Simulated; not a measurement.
# Ru4Ge4Lu4, a composed functional: a self-consistent calculation at fixed positions

Program: an electronic-structure code (development build), plane waves with its own PAW datasets. The cell is a slab in vacuum. It was generated, and needn't be a real material.

## Input

Lengths are in Å, energies in eV and positions fractional. Keys for the starting density, mixing and convergence are left out.

```yaml
crystal:
  lattice:
    - [7.44598, 0.0, 0.0]
    - [0.040697, 6.661883, 0.0]
    - [0.0, 0.0, 19.47316672]
  atoms:
    - { symbol: Ru, position: [0.617409, 0.103658, 0.56130194] }
    - { symbol: Ru, position: [0.069932, 0.353598, 0.45501948] }
    - { symbol: Ru, position: [0.931583, 0.629052, 0.55994769] }
    - { symbol: Ru, position: [0.437515, 0.862225, 0.46519709] }
    - { symbol: Ge, position: [0.616623, 0.797361, 0.5561791] }
    - { symbol: Ge, position: [0.110523, 0.722889, 0.45260905] }
    - { symbol: Ge, position: [0.894816, 0.326573, 0.55707959] }
    - { symbol: Ge, position: [0.40926, 0.218865, 0.45360812] }
    - { symbol: Lu, position: [0.350144, 0.481706, 0.55297694] }
    - { symbol: Lu, position: [0.803473, 0.989028, 0.45729534] }
    - { symbol: Lu, position: [0.207802, 0.972481, 0.56350191] }
    - { symbol: Lu, position: [0.725002, 0.486237, 0.43649809] }
kpoints:
  mp_grid: { grid: [3, 3, 1], shift: [0.5, 0.5, 0.0] }
magnetization:
  spin_polarized: false
scf:
  occupations: { method: fermi_dirac, width: 0.0455 }
  lower_state_search: "off"
hamiltonian:
  pseudopotentials: { kind: paw }
  xc: { exchange: b88, correlation: none }
efield:
  axis: 3
  dipole_correction: true
basis:
  ecutwfc: 420
```

## Result

- Free energy: -98979.8875 eV per cell, -8248.3240 eV per atom (its zero depends on the PAW datasets)
- Energy extrapolated to zero smearing: -98979.8565 eV per cell
- Valence electrons: 220
- k-points at the start of the run: 5
- Spin: not polarised

Electrons near each atom are the smooth valence density's integral over a sphere (radii in Å: Ru 1.40, Ge 1.40, Lu 1.40). The spheres may overlap, only waves up to 11 Å⁻¹ are summed, and the values aren't ionic charges.

| Atom | Electrons |
|---|---|
| Ru 1 | 15.56 |
| Ru 2 | 15.20 |
| Ru 3 | 15.47 |
| Ru 4 | 15.39 |
| Ge 5 | 14.00 |
| Ge 6 | 13.12 |
| Ge 7 | 13.80 |
| Ge 8 | 13.16 |
| Lu 9 | 22.89 |
| Lu 10 | 23.06 |
| Lu 11 | 22.88 |
| Lu 12 | 22.86 |

Long-wave Fourier components of the smooth valence density, as its integral over the cell times exp(-iG·r), in electrons:

| h k l | d, Å | Re | Im |
|---|---|---|---|
| 0 0 1 | 19.473 | -205 | 7.03 |
| 0 0 2 | 9.737 | 164 | -11.5 |
| 1 0 0 | 7.446 | -1.66 | 9.13 |
| 1 0 1 | 6.955 | 11.6 | -10.2 |
| 1 0 -1 | 6.955 | -8.01 | -5.98 |
| 0 1 0 | 6.662 | 0.19 | 3.09 |
| 0 0 3 | 6.491 | -106 | 11.8 |
| 0 1 1 | 6.303 | -3.25 | 1.15 |
| 0 1 -1 | 6.303 | 1.82 | -7.22 |
| 1 0 2 | 5.915 | -19.8 | 9.31 |
| 1 0 -2 | 5.915 | 15.7 | 1.21 |
| 0 1 2 | 5.498 | 6.65 | -3.78 |
| 0 1 -2 | 5.498 | -2.31 | 9.49 |
| 1 1 0 | 4.980 | -10.9 | -0.41 |

This state isn't known to be the ground state.
